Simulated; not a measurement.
# FeBr2, r2SCAN: a self-consistent calculation at fixed positions

Program: an electronic-structure code (development build), plane waves with its own PAW datasets. The cell is strained, with displaced atoms. It was generated, and needn't be a real material.

## Input

Lengths are in Å, energies in eV and positions fractional. Keys for the starting density, mixing and convergence are left out.

```yaml
crystal:
  lattice:
    - [3.757033, -0.002282, -0.012063]
    - [-1.880492, 3.27779, -9.4e-05]
    - [-0.019892, -0.011664, 6.309194]
  atoms:
    - { symbol: Fe, position: [0.024414, 0.025959, 0.003627] }
    - { symbol: Br, position: [0.641088, 0.323392, 0.255162] }
    - { symbol: Br, position: [0.339301, 0.667307, 0.775767] }
kpoints:
  mp_grid: { grid: [6, 6, 3], shift: [0.5, 0.5, 0.5] }
magnetization:
  spin_polarized: false
scf:
  occupations: { method: fermi_dirac }
  lower_state_search: "off"
hamiltonian:
  pseudopotentials: { kind: paw }
  xc: r2scan
basis:
  ecutwfc: 500
```

## Result

- Free energy: -10071.9591 eV per cell, -3357.3197 eV per atom (its zero depends on the PAW datasets)
- Energy extrapolated to zero smearing: -10071.9582 eV per cell
- Valence electrons: 30
- k-points at the start of the run: 54
- Spin: not polarised

Electrons near each atom are the smooth valence density's integral over a sphere (radii in Å: Fe 1.40, Br 1.40). The spheres may overlap, only waves up to 11 Å⁻¹ are summed, and the values aren't ionic charges.

| Atom | Electrons |
|---|---|
| Fe 1 | 15.15 |
| Br 2 | 6.06 |
| Br 3 | 6.08 |

Long-wave Fourier components of the smooth valence density, as the integral over the cell of the density times exp(-iG·r), in electrons:

| h k l | d, Å | Re | Im |
|---|---|---|---|
| 0 0 1 | 6.309 | 15.3 | -0.43 |
| 0 1 0 | 3.277 | 8.65 | -2.03 |
| 1 -1 0 | 3.261 | 8.99 | 0.02 |
| 1 0 0 | 3.258 | 7.91 | -2.06 |
| 0 0 2 | 3.155 | 5.68 | 0.67 |
| 0 1 -1 | 2.912 | 15.6 | -1.02 |
| 0 1 1 | 2.903 | 6.11 | -1.76 |
| 1 0 -1 | 2.903 | 6.58 | -2.22 |
| 1 -1 -1 | 2.901 | 15.7 | 0.94 |
| 1 -1 1 | 2.893 | 6.25 | 0.18 |
| 1 0 1 | 2.886 | 15.0 | -2.09 |
| 0 1 -2 | 2.277 | 11.0 | -0.79 |
| 1 0 -2 | 2.275 | 10.6 | -0.74 |
| 1 -1 -2 | 2.272 | 10.9 | 0.84 |

This state isn't known to be the ground state. Spin polarisation was switched off, and a magnetic state may lie much lower.
